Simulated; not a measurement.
# Ce4Ni4Sb4, r2SCAN: a self-consistent calculation at fixed positions

Program: an electronic-structure code (development build), plane waves with its own PAW datasets. The cell is a slab in vacuum. It was generated, and needn't be a real material.

## Input

Lengths are in Å, energies in eV and positions fractional. Keys for the starting density, mixing and convergence are left out.

```yaml
crystal:
  lattice:
    - [7.237111, 0.0, 0.0]
    - [-0.048685, -7.609983, 0.0]
    - [0.0, 0.0, 13.186638]
  atoms:
    - { symbol: Ce, position: [0.012901, 0.696343, 0.079975] }
    - { symbol: Ce, position: [0.499303, 0.167955, 0.234664] }
    - { symbol: Ce, position: [0.510872, 0.783479, 0.082878] }
    - { symbol: Ce, position: [0.005419, 0.290539, 0.243665] }
    - { symbol: Ni, position: [0.290758, 0.417279, 0.086209] }
    - { symbol: Ni, position: [0.199578, 0.888712, 0.243848] }
    - { symbol: Ni, position: [0.811067, 0.072475, 0.079047] }
    - { symbol: Ni, position: [0.706696, 0.571376, 0.236224] }
    - { symbol: Sb, position: [0.201639, 0.081104, 0.078797] }
    - { symbol: Sb, position: [0.317018, 0.582523, 0.241824] }
    - { symbol: Sb, position: [0.698408, 0.413298, 0.077004] }
    - { symbol: Sb, position: [0.815824, 0.898893, 0.237078] }
kpoints:
  mp_grid: { grid: [3, 3, 1], shift: [0.0, 0.5, 0.0] }
magnetization:
  spin_polarized: false
scf:
  occupations: { method: cold, width: 0.0127 }
  lower_state_search: standard
hamiltonian:
  pseudopotentials: { kind: paw }
  xc: r2scan
basis:
  ecutwfc: 500
```

## Result

- Free energy: -75736.2710 eV per cell, -6311.3559 eV per atom (its zero depends on the PAW datasets)
- Energy extrapolated to zero smearing: -75736.2710 eV per cell
- Valence electrons: 180
- k-points at the start of the run: 5
- Spin: not polarised

Electrons near each atom are the smooth valence density's integral over a sphere (radii in Å: Ce 1.40, Ni 1.38, Sb 1.40). The spheres may overlap, only waves up to 11 Å⁻¹ are summed, and the values aren't ionic charges.

| Atom | Electrons |
|---|---|
| Ce 1 | 9.37 |
| Ce 2 | 9.35 |
| Ce 3 | 9.38 |
| Ce 4 | 9.33 |
| Ni 5 | 17.61 |
| Ni 6 | 17.58 |
| Ni 7 | 17.52 |
| Ni 8 | 17.61 |
| Sb 9 | 13.30 |
| Sb 10 | 13.36 |
| Sb 11 | 13.29 |
| Sb 12 | 13.36 |

Long-wave Fourier components of the smooth valence density, as the integral over the cell of the density times exp(-iG·r), in electrons:

| h k l | d, Å | Re | Im |
|---|---|---|---|
| 0 0 1 | 13.187 | 81.8 | -129 |
| 0 1 0 | 7.610 | -1.27 | 4.41 |
| 1 0 0 | 7.237 | 2.40 | -1.03 |
| 0 0 2 | 6.593 | -36.9 | -78.1 |
| 0 1 1 | 6.591 | 9.96 | -7.64 |
| 0 1 -1 | 6.591 | -10.5 | -10.6 |
| 1 0 1 | 6.344 | -0.19 | -0.45 |
| 1 0 -1 | 6.344 | 2.51 | 2.01 |
| 1 -1 0 | 5.261 | 20.4 | -0.08 |
| 1 1 0 | 5.228 | 22.2 | 0.58 |
| 0 1 2 | 4.983 | -6.40 | -20.9 |
| 0 1 -2 | 4.983 | 9.67 | -23.2 |
| 1 -1 1 | 4.886 | 7.63 | -8.39 |
| 1 -1 -1 | 4.886 | 14.7 | 20.0 |

This state isn't known to be the ground state. Spin polarisation was switched off, and a magnetic state may lie much lower.
